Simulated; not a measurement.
# Cu2S2, PBE: a self-consistent calculation at fixed positions

Program: an electronic-structure code (development build), plane waves with its own PAW datasets. The cell is a known structure type with other elements put in, at an estimated volume. It was generated, and needn't be a real material.

## Input

Lengths are in Å, energies in eV and positions fractional. Keys for the starting density, mixing and convergence are left out.

```yaml
crystal:
  lattice:
    - [3.7592417, 0.0, 0.0]
    - [1.87962034, -5.20203608, 0.0]
    - [0.0, 0.0, -3.78552299]
  atoms:
    - { symbol: Cu, position: [0.12, 0.76, 0.75], spin: 1, spin_axis: [1.0, 0.0, 0.0] }
    - { symbol: Cu, position: [0.88, 0.24, 0.25], spin: 1, spin_axis: [1.0, 0.0, 0.0] }
    - { symbol: S, position: [0.349, 0.302, 0.75] }
    - { symbol: S, position: [0.651, 0.698, 0.25] }
kpoints:
  mp_grid: { grid: [5, 4, 5], shift: [0.5, 0.0, 0.5] }
magnetization:
  noncollinear: true
  spin_orbit: false
  spin_spiral: { q: [0.135, 0.021, 0.272] }
scf:
  occupations: { method: fermi_dirac, width: 0.0552 }
hamiltonian:
  pseudopotentials: { kind: paw }
  xc: pbe
basis:
  ecutwfc: 420
```

## Result

- Free energy: -15053.2567 eV per cell, -3763.3142 eV per atom (its zero depends on the PAW datasets)
- Energy extrapolated to zero smearing: -15053.2387 eV per cell
- Valence electrons: 50
- k-points at the start of the run: 51
- Spin: spinor wavefunctions, with every site's spin moment under 0.01 μB

Electrons near each atom are the smooth valence density's integral over a sphere (radii in Å: Cu 1.40, S 1.32). The spheres may overlap, only waves up to 11 Å⁻¹ are summed, and the values aren't ionic charges.

| Atom | Electrons |
|---|---|
| Cu 1 | 18.21 |
| Cu 2 | 18.21 |
| S 3 | 5.09 |
| S 4 | 5.09 |

Long-wave Fourier components of the smooth valence density, as its integral over the cell times exp(-iG·r), in electrons:

| h k l | d, Å | Re | Im |
|---|---|---|---|
| 0 1 0 | 5.202 | -0.81 | 0.00 |
| 1 1 0 | 3.535 | 18.7 | 0.00 |
| 1 0 0 | 3.535 | 18.7 | 0.00 |
| 0 1 1 | 3.061 | -24.2 | 0.00 |
| 0 1 -1 | 3.061 | 24.2 | 0.00 |
| 0 2 0 | 2.601 | -29.9 | 0.00 |
| 1 1 1 | 2.584 | -21.5 | 0.00 |
| 1 1 -1 | 2.584 | 21.5 | 0.00 |
| 1 0 1 | 2.584 | 21.5 | 0.00 |
| 1 0 -1 | 2.584 | -21.5 | 0.00 |
| 1 2 0 | 2.549 | -13.6 | 0.00 |
| 1 -1 0 | 2.549 | -13.7 | 0.00 |
| 0 2 1 | 2.144 | -4.20 | 0.00 |
| 0 2 -1 | 2.144 | 4.20 | 0.00 |

This state isn't known to be the ground state.
